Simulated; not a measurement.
# Na4Cu2As2, PBE +U with spin-orbit coupling: a self-consistent calculation at fixed positions

Program: an electronic-structure code (development build), plane waves with its own PAW datasets. The cell is a known structure type with other elements put in, at an estimated volume. It was generated, and needn't be a real material.

## Input

Lengths are in Å, energies in eV and positions fractional. Keys for the starting density, mixing and convergence are left out.

```yaml
crystal:
  lattice:
    - [4.31258815, 3.61099576, 0.0]
    - [4.31258815, -3.61099576, 0.0]
    - [0.0, 0.0, -5.48518064]
  atoms:
    - { symbol: Na, position: [0.683, 0.963, 0.722] }
    - { symbol: Na, position: [0.317, 0.037, 0.222] }
    - { symbol: Na, position: [0.963, 0.683, 0.278] }
    - { symbol: Na, position: [0.037, 0.317, 0.778] }
    - { symbol: Cu, position: [0.5052, 0.5052, 0.0], spin: 1, spin_axis: [0.0, 0.0, -1.0] }
    - { symbol: Cu, position: [0.4948, 0.4948, 0.5], spin: 1, spin_axis: [0.0, 0.0, -1.0] }
    - { symbol: As, position: [0.2158, 0.7842, 0.75] }
    - { symbol: As, position: [0.7842, 0.2158, 0.25] }
kpoints:
  mp_grid: { grid: [3, 3, 4], shift: [0.0, 0.0, 0.5] }
magnetization:
  noncollinear: true
  spin_orbit: true
scf:
  occupations: { method: fermi_dirac }
hamiltonian:
  pseudopotentials: { kind: paw_fr }
  xc: pbe
  hubbard:
    projectors: all-electron-ortho-atomic
    sites: [{ species: Cu, l: d, u_eff: 5.35 }]
basis:
  ecutwfc: 420
```

## Result

- Free energy: -28911.3208 eV per cell, -3613.9151 eV per atom (its zero depends on the PAW datasets)
- Energy extrapolated to zero smearing: -28911.3206 eV per cell
- Valence electrons: 104
- k-points at the start of the run: 16
- Spin: spinor wavefunctions, with every site's spin moment under 0.01 μB

Electrons near each atom are the smooth valence density's integral over a sphere (radii in Å: Na 1.40, Cu 1.40, As 1.40). The spheres may overlap, only waves up to 11 Å⁻¹ are summed, and the values aren't ionic charges.

| Atom | Electrons |
|---|---|
| Na 1 | 8.29 |
| Na 2 | 8.29 |
| Na 3 | 8.29 |
| Na 4 | 8.29 |
| Cu 5 | 18.42 |
| Cu 6 | 18.42 |
| As 7 | 14.06 |
| As 8 | 14.06 |

Eigenvalues of the Hubbard occupation matrices (spin and orbital together):

- Cu 5 3d: 0.96 0.96 0.99 0.99 1.00 1.00 1.00 1.00 1.00 1.00
- Cu 6 3d: 0.96 0.96 0.99 0.99 1.00 1.00 1.00 1.00 1.00 1.00

Long-wave Fourier components of the smooth valence density, as the integral over the cell of the density times exp(-iG·r), in electrons:

| h k l | d, Å | Re | Im |
|---|---|---|---|
| 0 1 0 | 5.537 | -20.2 | 0.00 |
| 1 0 0 | 5.537 | -20.2 | 0.00 |
| 1 1 0 | 4.313 | 39.3 | 0.00 |
| 0 1 1 | 3.897 | -13.2 | -1.86 |
| 0 1 -1 | 3.897 | 13.2 | -1.86 |
| 1 0 1 | 3.897 | 13.2 | -1.86 |
| 1 0 -1 | 3.897 | -13.2 | -1.86 |
| 1 -1 0 | 3.611 | 5.41 | 0.00 |
| 1 1 1 | 3.390 | 0.00 | -5.87 |
| 1 1 -1 | 3.390 | 0.00 | -5.87 |
| 1 -1 1 | 3.016 | -17.3 | 0.00 |
| 1 -1 -1 | 3.016 | 17.3 | 0.00 |
| 0 2 0 | 2.769 | 13.8 | 0.00 |
| 2 0 0 | 2.769 | 13.8 | 0.00 |

This state isn't known to be the ground state.
